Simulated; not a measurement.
# Li2Yb2O4, PBE +U: a self-consistent calculation at fixed positions

Program: an electronic-structure code (development build), plane waves with its own PAW datasets. The cell is a known structure type with other elements put in, at an estimated volume. It was generated, and needn't be a real material.

## Input

Lengths are in Å, energies in eV and positions fractional. Keys for the starting density, mixing and convergence are left out.

```yaml
crystal:
  lattice:
    - [3.04949067, 0.0, 0.0]
    - [-1.52474484, 2.64093993, 0.0]
    - [0.0, -3.52124725, 10.44750099]
  atoms:
    - { symbol: Li, position: [0.5, 0.0, 0.25] }
    - { symbol: Li, position: [0.5, 0.0, 0.75] }
    - { symbol: Yb, position: [0.0, 0.0, 0.0], spin: -2.0 }
    - { symbol: Yb, position: [0.0, 0.0, 0.5], spin: 2.0 }
    - { symbol: O, position: [0.262, 0.524, 0.393] }
    - { symbol: O, position: [0.262, 0.524, 0.893] }
    - { symbol: O, position: [0.738, 0.476, 0.107] }
    - { symbol: O, position: [0.738, 0.476, 0.607] }
kpoints:
  mp_grid: { grid: [7, 7, 2], shift: [0.0, 0.0, 0.5] }
magnetization:
  spin_polarized: true
scf:
  occupations: { method: cold, width: 0.0508 }
  lower_state_search: "off"
hamiltonian:
  pseudopotentials: { kind: paw }
  xc: pbe
  hubbard:
    projectors: all-electron-ortho-atomic
    sites: [{ species: Yb, l: f, u_eff: 7.44 }]
basis:
  ecutwfc: 420
```

## Result

- Free energy: -30275.8820 eV per cell, -3784.4852 eV per atom (its zero depends on the PAW datasets)
- Valence electrons: 78
- Spin: collinear
- Total spin moment of the cell: about 0.0 μB

Electrons near each atom are the smooth valence density's integral over a sphere (radii in Å: Li 1.40, Yb 1.40, O 0.95). The spheres may overlap, only waves up to 11 Å⁻¹ are summed, and the values aren't ionic charges. The spin moments are the program's own, from other spheres that don't overlap.

| Atom | Electrons | Spin moment, μB |
|---|---|---|
| Li 1 | 2.80 | 0.00 |
| Li 2 | 2.80 | 0.00 |
| Yb 3 | 22.94 | -0.97 |
| Yb 4 | 22.94 | 0.97 |
| O 5 | 5.84 | 0.01 |
| O 6 | 5.84 | -0.01 |
| O 7 | 5.84 | -0.01 |
| O 8 | 5.84 | 0.01 |

Long-wave Fourier components of the smooth valence density, as its integral over the cell times exp(-iG·r), in electrons:

| h k l | d, Å | Re | Im |
|---|---|---|---|
| 0 0 2 | 5.224 | 41.4 | 0.00 |
| 0 0 4 | 2.612 | 18.5 | 0.00 |
| 1 0 0 | 2.604 | 25.0 | 0.00 |
| 1 -1 0 | 2.604 | 25.0 | 0.00 |
| 0 1 -2 | 2.604 | 25.0 | 0.00 |
| 0 1 0 | 2.503 | 16.5 | 0.00 |
| 1 0 -2 | 2.503 | 16.5 | 0.00 |
| 1 -1 2 | 2.503 | 16.5 | 0.00 |
| 1 0 2 | 2.190 | 42.1 | 0.00 |
| 1 -1 -2 | 2.190 | 42.1 | 0.00 |
| 0 1 -4 | 2.190 | 42.1 | 0.00 |
| 0 1 2 | 2.020 | 16.1 | 0.00 |
| 1 0 -4 | 2.020 | 16.1 | 0.00 |
| 1 -1 4 | 2.020 | 16.1 | 0.00 |

This state isn't known to be the ground state.
